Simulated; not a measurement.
# Pd4As4Fe4, r2SCAN: a self-consistent calculation at fixed positions

Program: an electronic-structure code (development build), plane waves with its own PAW datasets. The cell is a known structure type with other elements put in, at an estimated volume. It was generated, and needn't be a real material.

## Input

Lengths are in Å, energies in eV and positions fractional. Keys for the starting density, mixing and convergence are left out.

```yaml
crystal:
  lattice:
    - [5.56411, 0.0, 0.0]
    - [0.0, 5.56411, 0.0]
    - [0.0, 0.0, 5.56411]
  atoms:
    - { symbol: Pd, position: [0.9997, 0.9997, 0.9997] }
    - { symbol: Pd, position: [0.5003, 0.0003, 0.4997] }
    - { symbol: Pd, position: [0.4997, 0.5003, 0.0003] }
    - { symbol: Pd, position: [0.0003, 0.4997, 0.5003] }
    - { symbol: As, position: [0.6129, 0.6129, 0.6129] }
    - { symbol: As, position: [0.8871, 0.3871, 0.1129] }
    - { symbol: As, position: [0.1129, 0.8871, 0.3871] }
    - { symbol: As, position: [0.3871, 0.1129, 0.8871] }
    - { symbol: Fe, position: [0.3919, 0.3919, 0.3919] }
    - { symbol: Fe, position: [0.1081, 0.6081, 0.8919] }
    - { symbol: Fe, position: [0.8919, 0.1081, 0.6081] }
    - { symbol: Fe, position: [0.6081, 0.8919, 0.1081] }
kpoints:
  mp_grid: { grid: [3, 3, 3], shift: [0.0, 0.0, 0.0] }
magnetization:
  spin_polarized: false
scf:
  occupations: { method: methfessel_paxton, width: 0.0198 }
  lower_state_search: "off"
hamiltonian:
  pseudopotentials: { kind: paw }
  xc: r2scan
basis:
  ecutwfc: 500
```

## Result

- Free energy: -65332.8527 eV per cell, -5444.4044 eV per atom (its zero depends on the PAW datasets)
- Energy extrapolated to zero smearing: -65332.8522 eV per cell
- Valence electrons: 196
- k-points at the start of the run: 4
- Spin: not polarised

Electrons near each atom are the smooth valence density's integral over a sphere (radii in Å: Pd 1.40, As 1.40, Fe 1.40). The spheres may overlap, only waves up to 11 Å⁻¹ are summed, and the values aren't ionic charges.

| Atom | Electrons |
|---|---|
| Pd 1 | 18.03 |
| Pd 2 | 18.03 |
| Pd 3 | 18.03 |
| Pd 4 | 18.03 |
| As 5 | 14.73 |
| As 6 | 14.73 |
| As 7 | 14.73 |
| As 8 | 14.73 |
| Fe 9 | 16.16 |
| Fe 10 | 16.16 |
| Fe 11 | 16.16 |
| Fe 12 | 16.16 |

Long-wave Fourier components of the smooth valence density, as its integral over the cell times exp(-iG·r), in electrons:

| h k l | d, Å | Re | Im |
|---|---|---|---|
| 0 1 1 | 3.934 | 0.00 | 2.54 |
| 0 1 -1 | 3.934 | 0.00 | 2.54 |
| 1 0 1 | 3.934 | 0.00 | 2.54 |
| 1 0 -1 | 3.934 | 0.00 | -2.54 |
| 1 1 0 | 3.934 | 0.00 | 2.54 |
| 1 -1 0 | 3.934 | 0.00 | 2.54 |
| 1 1 1 | 3.212 | 8.03 | 0.14 |
| 1 1 -1 | 3.212 | 8.03 | -0.14 |
| 1 -1 1 | 3.212 | 8.03 | -0.14 |
| 1 -1 -1 | 3.212 | 8.03 | 0.14 |
| 0 0 2 | 2.782 | 59.2 | 0.00 |
| 0 2 0 | 2.782 | 59.2 | 0.00 |
| 2 0 0 | 2.782 | 59.2 | 0.00 |
| 0 1 2 | 2.488 | 0.00 | -4.54 |

This state isn't known to be the ground state.
